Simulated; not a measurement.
# CrAg2Sr, r2SCAN: a self-consistent calculation at fixed positions

Program: an electronic-structure code (development build), plane waves with its own PAW datasets. The cell is a known structure type with other elements put in, then strained and with its atoms displaced. It was generated, and needn't be a real material.

## Input

Lengths are in Å, energies in eV and positions fractional. Keys for the starting density, mixing and convergence are left out.

```yaml
crystal:
  lattice:
    - [0.025934, 3.258392, 3.272659]
    - [3.30624, 0.010948, 3.287645]
    - [3.332696, 3.299833, -0.015508]
  atoms:
    - { symbol: Cr, position: [0.935646, 0.044978, 0.058245] }
    - { symbol: Ag, position: [0.286523, 0.286624, 0.212084] }
    - { symbol: Ag, position: [0.737348, 0.736618, 0.824309] }
    - { symbol: Sr, position: [0.465243, 0.548895, 0.491726] }
kpoints:
  mp_grid: { grid: [5, 5, 5], shift: [0.5, 0.0, 0.5] }
magnetization:
  spin_polarized: false
scf:
  occupations: { method: fermi_dirac, width: 0.0821 }
  lower_state_search: "off"
hamiltonian:
  pseudopotentials: { kind: paw }
  xc: r2scan
basis:
  ecutwfc: 500
```

## Result

- Free energy: -22140.6282 eV per cell, -5535.1570 eV per atom (its zero depends on the PAW datasets)
- Energy extrapolated to zero smearing: -22140.5522 eV per cell
- Valence electrons: 62
- k-points at the start of the run: 63
- Spin: not polarised

Electrons near each atom are the smooth valence density's integral over a sphere (radii in Å: Cr 1.40, Ag 1.40, Sr 1.40). The spheres may overlap, only waves up to 11 Å⁻¹ are summed, and the values aren't ionic charges.

| Atom | Electrons |
|---|---|
| Cr 1 | 13.22 |
| Ag 2 | 18.36 |
| Ag 3 | 18.34 |
| Sr 4 | 8.44 |

Long-wave Fourier components of the smooth valence density, as its integral over the cell times exp(-iG·r), in electrons:

| h k l | d, Å | Re | Im |
|---|---|---|---|
| 0 0 1 | 3.830 | 14.1 | -5.32 |
| 1 1 1 | 3.806 | 3.30 | -2.06 |
| 0 1 0 | 3.789 | 0.07 | -0.88 |
| 1 0 0 | 3.766 | -0.43 | 3.30 |
| 0 1 1 | 3.306 | -13.1 | -2.45 |
| 1 1 0 | 3.288 | -10.3 | 4.55 |
| 1 0 1 | 3.273 | -11.0 | 6.73 |
| 1 1 2 | 2.345 | 26.9 | -11.3 |
| 1 0 -1 | 2.331 | 26.2 | 6.60 |
| 1 2 1 | 2.331 | 28.5 | -11.5 |
| 0 1 -1 | 2.330 | 28.2 | 0.27 |
| 2 1 1 | 2.309 | 29.2 | -4.75 |
| 1 -1 0 | 2.308 | 28.4 | 6.36 |
| 0 1 2 | 2.001 | -7.06 | -2.62 |

This state isn't known to be the ground state.
